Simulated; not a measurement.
# Ga4Tb2, PBE +U: a self-consistent calculation at fixed positions

Program: an electronic-structure code (development build), plane waves with its own PAW datasets. The cell matches entry 1527395 of the Crystallography Open Database, at 0.962 times its volume per atom.

## Input

Lengths are in Å, energies in eV and positions fractional. Keys for the starting density, mixing and convergence are left out.

```yaml
crystal:
  lattice:
    - [4.12620911, 0.0, 3.96333243]
    - [-2.06310456, 3.57340567, 0.0]
    - [4.12620911, 0.0, -3.96333243]
  atoms:
    - { symbol: Ga, position: [0.41665, 0.6667, 0.91665], spin: 0.0 }
    - { symbol: Ga, position: [0.91665, 0.6667, 0.41665], spin: 0.0 }
    - { symbol: Ga, position: [0.0833, 0.3333, 0.5833], spin: 0.0 }
    - { symbol: Ga, position: [0.5833, 0.3333, 0.0833], spin: 0.0 }
    - { symbol: Tb, position: [0.0, 0.0, 0.0], spin: 6.0 }
    - { symbol: Tb, position: [0.5, 0.0, 0.5], spin: -6.0 }
kpoints:
  mp_grid: { grid: [4, 5, 4], shift: [0.0, 0.0, 0.0] }
magnetization:
  spin_polarized: true
scf:
  occupations: { method: fermi_dirac }
hamiltonian:
  pseudopotentials: { kind: paw }
  xc: pbe
  hubbard:
    projectors: all-electron-ortho-atomic
    sites: [{ species: Tb, l: f, u_eff: 4.17 }]
basis:
  ecutwfc: 420
```

## Result

- Free energy: -35022.5299 eV per cell, -5837.0883 eV per atom (its zero depends on the PAW datasets)
- Energy extrapolated to zero smearing: -35022.4911 eV per cell
- Valence electrons: 90
- k-points at the start of the run: 42 (the crystal's symmetry wasn't imposed)
- Spin: collinear
- Total spin moment of the cell: about 0.0 μB

Electrons near each atom are the smooth valence density's integral over a sphere (radii in Å: Ga 1.40, Tb 1.40). The spheres may overlap, only waves up to 11 Å⁻¹ are summed, and the values aren't ionic charges. The spin moments are the program's own, from other spheres that don't overlap.

| Atom | Electrons | Spin moment, μB |
|---|---|---|
| Ga 1 | 12.36 | 0.00 |
| Ga 2 | 12.36 | 0.00 |
| Ga 3 | 12.36 | 0.00 |
| Ga 4 | 12.36 | 0.00 |
| Tb 5 | 16.80 | 6.11 |
| Tb 6 | 16.80 | -6.11 |

Long-wave Fourier components of the smooth valence density, as its integral over the cell times exp(-iG·r), in electrons:

| h k l | d, Å | Re | Im |
|---|---|---|---|
| 1 0 -1 | 3.963 | -13.9 | 0.00 |
| 0 1 0 | 3.573 | 5.96 | 0.00 |
| 1 -1 1 | 3.573 | 5.95 | -0.01 |
| 1 0 1 | 3.573 | 5.96 | -0.01 |
| 1 1 -1 | 2.654 | 37.5 | 0.00 |
| 1 -1 -1 | 2.654 | 37.5 | 0.00 |
| 0 1 -2 | 2.654 | 37.5 | -0.01 |
| 2 -1 0 | 2.654 | 37.5 | 0.01 |
| 0 0 2 | 2.654 | 37.5 | 0.01 |
| 2 0 0 | 2.654 | 37.5 | 0.01 |
| 1 -2 1 | 2.063 | 44.0 | 0.01 |
| 1 1 1 | 2.063 | 43.9 | 0.01 |
| 2 -1 2 | 2.063 | 43.9 | 0.02 |
| 2 0 -2 | 1.982 | 42.3 | 0.00 |

This state isn't known to be the ground state. An open f shell has many self-consistent states, and a run often ends in a higher one.
